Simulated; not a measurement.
# PRh2, r2SCAN: a self-consistent calculation at fixed positions

Program: an electronic-structure code (development build), plane waves with its own PAW datasets. The cell matches entry 1011344 of the Crystallography Open Database, at 0.974 times its volume per atom.

## Input

Lengths are in Å, energies in eV and positions fractional. Keys for the starting density, mixing and convergence are left out.

```yaml
crystal:
  lattice:
    - [0.0, 2.728658, 2.728658]
    - [2.728658, 0.0, 2.728658]
    - [2.728658, 2.728658, 0.0]
  atoms:
    - { symbol: P, position: [0.0, 0.0, 0.0] }
    - { symbol: Rh, position: [0.25, 0.25, 0.25] }
    - { symbol: Rh, position: [0.75, 0.75, 0.75] }
kpoints:
  mp_grid: { grid: [6, 6, 6], shift: [0.0, 0.0, 0.0] }
magnetization:
  spin_polarized: false
scf:
  occupations: { method: cold, width: 0.0122 }
  lower_state_search: "off"
hamiltonian:
  pseudopotentials: { kind: paw }
  xc: r2scan
basis:
  ecutwfc: 500
```

## Result

- Free energy: -13592.2155 eV per cell, -4530.7385 eV per atom (its zero depends on the PAW datasets)
- Energy extrapolated to zero smearing: -13592.2154 eV per cell
- Valence electrons: 39
- k-points at the start of the run: 16
- Spin: not polarised

Electrons near each atom are the smooth valence density's integral over a sphere (radii in Å: P 1.39, Rh 1.40). The spheres may overlap, only waves up to 11 Å⁻¹ are summed, and the values aren't ionic charges.

| Atom | Electrons |
|---|---|
| P 1 | 5.62 |
| Rh 2 | 16.74 |
| Rh 3 | 16.74 |

Long-wave Fourier components of the smooth valence density, as its integral over the cell times exp(-iG·r), in electrons:

| h k l | d, Å | Re | Im |
|---|---|---|---|
| 0 0 1 | 3.151 | 1.92 | 0.00 |
| 0 1 0 | 3.151 | 1.92 | 0.00 |
| 1 0 0 | 3.151 | 1.92 | 0.00 |
| 1 1 1 | 3.151 | 1.92 | 0.00 |
| 0 1 1 | 2.729 | -18.3 | 0.00 |
| 1 0 1 | 2.729 | -18.3 | 0.00 |
| 1 1 0 | 2.729 | -18.3 | 0.00 |
| 0 1 -1 | 1.929 | 12.8 | 0.00 |
| 1 0 -1 | 1.929 | 12.8 | 0.00 |
| 1 1 2 | 1.929 | 12.8 | 0.00 |
| 1 2 1 | 1.929 | 12.8 | 0.00 |
| 1 -1 0 | 1.929 | 12.8 | 0.00 |
| 2 1 1 | 1.929 | 12.8 | 0.00 |
| 0 1 2 | 1.645 | -0.20 | 0.00 |

This state isn't known to be the ground state.
